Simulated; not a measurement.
# Li3H3Zr2Ga4, a composed functional: a self-consistent calculation at fixed positions

Program: an electronic-structure code (development build), plane waves with its own PAW datasets. The cell is a stack of two films. It was generated, and needn't be a real material.

## Input

Lengths are in Å, energies in eV and positions fractional. Keys for the starting density, mixing and convergence are left out.

```yaml
crystal:
  lattice:
    - [3.454314, 0.007104, 0.001974]
    - [1.721004, -3.014647, 0.066344]
    - [0.009821, -0.37539, 16.776892]
  atoms:
    - { symbol: Li, position: [0.240141, 0.271146, 0.081826] }
    - { symbol: Li, position: [0.639005, 0.410826, 0.182528] }
    - { symbol: Li, position: [0.966844, 0.80595, 0.279875] }
    - { symbol: H, position: [0.56081, 0.587605, 0.028122] }
    - { symbol: H, position: [0.947259, 0.843887, 0.119754] }
    - { symbol: H, position: [0.320015, 0.197268, 0.240845] }
    - { symbol: Zr, position: [0.271503, 0.965715, 0.398892] }
    - { symbol: Zr, position: [0.240437, 0.076302, 0.736861] }
    - { symbol: Ga, position: [0.531016, 0.423707, 0.569994] }
    - { symbol: Ga, position: [0.62066, 0.417248, 0.920453] }
    - { symbol: Ga, position: [0.974931, 0.717143, 0.586078] }
    - { symbol: Ga, position: [0.976598, 0.613283, 0.909787] }
kpoints:
  mp_grid: { grid: [6, 6, 1], shift: [0.5, 0.5, 0.0] }
magnetization:
  spin_polarized: false
scf:
  occupations: { method: cold, width: 0.2622 }
  lower_state_search: "off"
hamiltonian:
  pseudopotentials: { kind: paw }
  xc:
    exchange: { pbe: { weight: 1.0, kappa: 1.091, mu: 0.2717 } }
    correlation: { pbe: { weight: 1.0, beta: 0.0372 } }
basis:
  ecutwfc: 420
```

## Result

- Free energy: -24396.0954 eV per cell, -2033.0080 eV per atom (its zero depends on the PAW datasets)
- Energy extrapolated to zero smearing: -24396.0989 eV per cell
- Valence electrons: 88
- k-points at the start of the run: 18
- Spin: not polarised

Electrons near each atom are the smooth valence density's integral over a sphere (radii in Å: Li 1.40, H 0.66, Zr 1.40, Ga 1.40). The spheres may overlap, only waves up to 11 Å⁻¹ are summed, and the values aren't ionic charges.

| Atom | Electrons |
|---|---|
| Li 1 | 2.66 |
| Li 2 | 2.67 |
| Li 3 | 2.89 |
| H 4 | 0.65 |
| H 5 | 0.65 |
| H 6 | 0.64 |
| Zr 7 | 9.86 |
| Zr 8 | 9.81 |
| Ga 9 | 13.78 |
| Ga 10 | 14.02 |
| Ga 11 | 13.81 |
| Ga 12 | 13.98 |

Long-wave Fourier components of the smooth valence density, as its integral over the cell times exp(-iG·r), in electrons:

| h k l | d, Å | Re | Im |
|---|---|---|---|
| 0 0 1 | 16.765 | -5.92 | 21.0 |
| 0 0 2 | 8.382 | 15.1 | 4.93 |
| 0 0 3 | 5.588 | 1.71 | 27.4 |
| 0 0 4 | 4.191 | -17.4 | 3.79 |
| 0 0 5 | 3.353 | -0.03 | 25.1 |
| 0 1 0 | 3.016 | -15.3 | 4.05 |
| 1 0 0 | 3.003 | 2.54 | -0.88 |
| 1 1 0 | 2.992 | 4.85 | 4.54 |
| 0 1 1 | 2.991 | -10.8 | -14.7 |
| 1 0 -1 | 2.967 | 4.37 | 5.69 |
| 1 1 1 | 2.957 | -7.72 | -3.78 |
| 0 1 -1 | 2.946 | -9.17 | 4.57 |
| 1 0 1 | 2.945 | -0.62 | 10.6 |
| 1 1 -1 | 2.934 | -1.10 | -2.06 |

This state isn't known to be the ground state.
